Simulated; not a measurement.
# Ti8Zr4H, PBE: a self-consistent calculation at fixed positions

Program: an electronic-structure code (development build), plane waves with its own PAW datasets. The cell is a crystal's, with a point defect. It was generated, and needn't be a real material.

## Input

Lengths are in Å, energies in eV and positions fractional. Keys for the starting density, mixing and convergence are left out.

```yaml
crystal:
  lattice:
    - [8.081249, 4.610366, 0.060623]
    - [2.706664, -4.632757, -0.002522]
    - [-0.030635, -0.020779, -5.659576]
  atoms:
    - { symbol: Ti, position: [0.336765, 0.992216, 0.76074] }
    - { symbol: Ti, position: [0.835781, 0.550689, 0.757107] }
    - { symbol: Ti, position: [0.170383, 0.486001, 0.241869] }
    - { symbol: Ti, position: [0.671916, 0.002193, 0.25563] }
    - { symbol: Zr, position: [0.164434, 0.539049, 0.718767] }
    - { symbol: Zr, position: [0.686871, 0.989057, 0.786566] }
    - { symbol: Zr, position: [0.3311, 0.963288, 0.282696] }
    - { symbol: Zr, position: [0.832263, 0.513087, 0.241303] }
    - { symbol: Ti, position: [0.994429, 0.983646, 0.027864] }
    - { symbol: Ti, position: [0.490655, 0.528003, 0.980333] }
    - { symbol: Ti, position: [0.999509, 0.992582, 0.531612] }
    - { symbol: Ti, position: [0.489481, 0.48273, 0.538362] }
    - { symbol: H, position: [0.818831, 0.120806, 0.40868] }
kpoints:
  mp_grid: { grid: [2, 4, 3], shift: [0.5, 0.5, 0.0] }
magnetization:
  spin_polarized: false
scf:
  occupations: { method: fermi_dirac }
  lower_state_search: "off"
hamiltonian:
  pseudopotentials: { kind: paw }
  xc: pbe
basis:
  ecutwfc: 420
```

## Result

- Free energy: -36744.2760 eV per cell, -2826.4828 eV per atom (its zero depends on the PAW datasets)
- Energy extrapolated to zero smearing: -36743.8938 eV per cell
- Valence electrons: 145
- k-points at the start of the run: 12
- Spin: not polarised

Electrons near each atom are the smooth valence density's integral over a sphere (radii in Å: Ti 1.40, Zr 1.40, H 0.66). The spheres may overlap, only waves up to 11 Å⁻¹ are summed, and the values aren't ionic charges.

| Atom | Electrons |
|---|---|
| Ti 1 | 10.69 |
| Ti 2 | 10.76 |
| Ti 3 | 10.68 |
| Ti 4 | 10.84 |
| Zr 5 | 9.99 |
| Zr 6 | 10.01 |
| Zr 7 | 9.96 |
| Zr 8 | 9.95 |
| Ti 9 | 10.59 |
| Ti 10 | 10.63 |
| Ti 11 | 10.68 |
| Ti 12 | 10.61 |
| H 13 | 0.70 |

Long-wave Fourier components of the smooth valence density, as its integral over the cell times exp(-iG·r), in electrons:

| h k l | d, Å | Re | Im |
|---|---|---|---|
| 1 0 0 | 9.303 | 1.94 | 0.63 |
| 0 0 1 | 5.659 | -0.28 | 3.28 |
| 0 1 0 | 5.365 | 1.38 | 10.2 |
| 1 0 -1 | 4.863 | -1.10 | 6.88 |
| 1 0 1 | 4.807 | -0.40 | 1.60 |
| 1 1 0 | 4.668 | 3.47 | 5.06 |
| 2 0 0 | 4.651 | -1.22 | 5.69 |
| 1 -1 0 | 4.627 | 3.28 | 1.52 |
| 0 1 1 | 3.896 | -4.14 | 0.51 |
| 0 1 -1 | 3.892 | 4.42 | 5.28 |
| 2 0 -1 | 3.617 | 5.48 | -4.12 |
| 1 1 -1 | 3.611 | -2.64 | -3.14 |
| 1 -1 -1 | 3.595 | -5.82 | -2.74 |
| 1 1 1 | 3.591 | 0.31 | 0.47 |

This state isn't known to be the ground state.
